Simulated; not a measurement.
# I6Pd, PBE: a self-consistent calculation at fixed positions

Program: an electronic-structure code (development build), plane waves with its own PAW datasets. The system is an isolated atom, molecule or cluster in a periodic box.

## Input

Lengths are in Å, energies in eV and positions fractional. Keys for the starting density, mixing and convergence are left out.

```yaml
crystal:
  lattice:
    - [12.002278, 0.0, 0.0]
    - [0.0, 12.301947, 0.0]
    - [0.0, 0.0, 12.380125]
  atoms:
    - { symbol: I, position: [0.313655581, 0.601681615, 0.574598735] }
    - { symbol: I, position: [0.416226133, 0.3060151, 0.568476985] }
    - { symbol: I, position: [0.40429631, 0.472743911, 0.304082669] }
    - { symbol: I, position: [0.59284814, 0.528900347, 0.695917331] }
    - { symbol: I, position: [0.579998546, 0.6939849, 0.438201179] }
    - { symbol: I, position: [0.686344419, 0.400945313, 0.431420152] }
    - { symbol: Pd, position: [0.499363502, 0.501469715, 0.504167734], spin: 1 }
kpoints:
  mp_grid: { grid: [1, 1, 1], shift: [0.0, 0.0, 0.0] }
magnetization:
  spin_polarized: true
scf:
  occupations: { method: fermi_dirac }
hamiltonian:
  pseudopotentials: { kind: paw }
  xc: pbe
basis:
  ecutwfc: 420
```

## Result

- Free energy: -52049.3481 eV per cell, -7435.6212 eV per atom (its zero depends on the PAW datasets)
- Energy extrapolated to zero smearing: -52049.1461 eV per cell
- Valence electrons: 120
- k-points at the start of the run: 1
- Spin: collinear, with every site's spin moment under 0.01 μB

Electrons near each atom are the smooth valence density's integral over a sphere (radii in Å: I 1.40, Pd 1.40). The spheres may overlap, only waves up to 11 Å⁻¹ are summed, and the values aren't ionic charges.

| Atom | Electrons |
|---|---|
| I 1 | 14.97 |
| I 2 | 14.97 |
| I 3 | 14.96 |
| I 4 | 14.98 |
| I 5 | 14.97 |
| I 6 | 14.97 |
| Pd 7 | 17.24 |

Long-wave Fourier components of the smooth valence density, as its integral over the cell times exp(-iG·r), in electrons:

| h k l | d, Å | Re | Im |
|---|---|---|---|
| 0 0 1 | 12.380 | -87.9 | 1.64 |
| 0 1 0 | 12.302 | -87.4 | 0.54 |
| 1 0 0 | 12.002 | -85.7 | -0.66 |
| 0 1 1 | 8.726 | 58.8 | -1.47 |
| 0 1 -1 | 8.726 | 61.8 | 0.49 |
| 1 0 1 | 8.617 | 64.0 | -1.18 |
| 1 0 -1 | 8.617 | 59.7 | 1.33 |
| 1 1 0 | 8.591 | 61.5 | -0.27 |
| 1 -1 0 | 8.591 | 62.5 | 0.86 |
| 1 1 1 | 7.058 | -41.5 | 1.44 |
| 1 1 -1 | 7.058 | -43.8 | -0.08 |
| 1 -1 1 | 7.058 | -34.3 | 0.44 |
| 1 -1 -1 | 7.058 | -47.1 | -1.37 |
| 0 0 2 | 6.190 | 31.4 | -2.38 |

This state isn't known to be the ground state.
